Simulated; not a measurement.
# Cs4Ge2S8, r2SCAN: a self-consistent calculation at fixed positions

Program: an electronic-structure code (development build), plane waves with its own PAW datasets. The cell is a known structure type with other elements put in, at an estimated volume, with no exact symmetry. It was generated, and needn't be a real material.

## Input

Lengths are in Å, energies in eV and positions fractional. Keys for the starting density, mixing and convergence are left out.

```yaml
crystal:
  lattice:
    - [-0.01962777, 7.21231576, 0.0930367]
    - [7.62740178, -3.625776, 0.04485216]
    - [-2.28019611, 3.50702247, -7.9476722]
  atoms:
    - { symbol: Cs, position: [0.162926, 0.042041, 0.710418] }
    - { symbol: Cs, position: [0.843233, 0.959705, 0.277635] }
    - { symbol: Cs, position: [0.415382, 0.67608, 0.841317] }
    - { symbol: Cs, position: [0.596152, 0.334099, 0.159227] }
    - { symbol: Ge, position: [0.169642, 0.621083, 0.313001] }
    - { symbol: Ge, position: [0.831966, 0.361656, 0.693145] }
    - { symbol: S, position: [0.312544, 0.89689, 0.267337] }
    - { symbol: S, position: [0.701108, 0.092583, 0.722656] }
    - { symbol: S, position: [0.127935, 0.352516, 0.11916] }
    - { symbol: S, position: [0.874594, 0.642763, 0.889709] }
    - { symbol: S, position: [0.29607, 0.63451, 0.467487] }
    - { symbol: S, position: [0.157675, 0.371327, 0.53437] }
    - { symbol: S, position: [0.670264, 0.367074, 0.536981] }
    - { symbol: S, position: [0.815986, 0.623201, 0.463761] }
kpoints:
  mp_grid: { grid: [3, 3, 3], shift: [0.5, 0.0, 0.0] }
magnetization:
  spin_polarized: false
scf:
  occupations: { method: methfessel_paxton, width: 0.27 }
  lower_state_search: "off"
hamiltonian:
  pseudopotentials: { kind: paw }
  xc: r2scan
basis:
  ecutwfc: 500
```

## Result

- Free energy: -38607.4000 eV per cell, -2757.6714 eV per atom (its zero depends on the PAW datasets)
- Energy extrapolated to zero smearing: -38607.4000 eV per cell
- Valence electrons: 112
- k-points at the start of the run: 14
- Spin: not polarised

Electrons near each atom are the smooth valence density's integral over a sphere (radii in Å: Cs 1.40, Ge 1.40, S 1.32). The spheres may overlap, only waves up to 11 Å⁻¹ are summed, and the values aren't ionic charges.

| Atom | Electrons |
|---|---|
| Cs 1 | 6.69 |
| Cs 2 | 6.68 |
| Cs 3 | 6.70 |
| Cs 4 | 6.70 |
| Ge 5 | 13.79 |
| Ge 6 | 13.49 |
| S 7 | 5.28 |
| S 8 | 5.37 |
| S 9 | 5.32 |
| S 10 | 5.27 |
| S 11 | 5.74 |
| S 12 | 5.34 |
| S 13 | 5.42 |
| S 14 | 5.31 |

Long-wave Fourier components of the smooth valence density, as its integral over the cell times exp(-iG·r), in electrons:

| h k l | d, Å | Re | Im |
|---|---|---|---|
| 0 0 1 | 7.964 | -18.7 | -0.17 |
| 0 1 0 | 7.302 | -22.8 | -0.69 |
| 0 1 -1 | 6.360 | -6.51 | -0.55 |
| 1 0 0 | 6.300 | 12.7 | 0.33 |
| 1 -1 1 | 6.246 | 13.9 | -0.79 |
| 1 -1 0 | 5.810 | -23.4 | 1.55 |
| 1 0 1 | 5.679 | -24.2 | 0.73 |
| 0 1 1 | 4.750 | 20.1 | 1.55 |
| 1 0 -1 | 4.432 | 11.2 | 0.77 |
| 1 -1 2 | 4.337 | 8.92 | -2.63 |
| 1 -2 1 | 4.160 | 8.18 | -0.24 |
| 1 1 0 | 4.143 | 12.0 | -0.41 |
| 0 1 -2 | 4.009 | 19.8 | 2.80 |
| 0 0 2 | 3.982 | -21.2 | -0.62 |

This state isn't known to be the ground state.
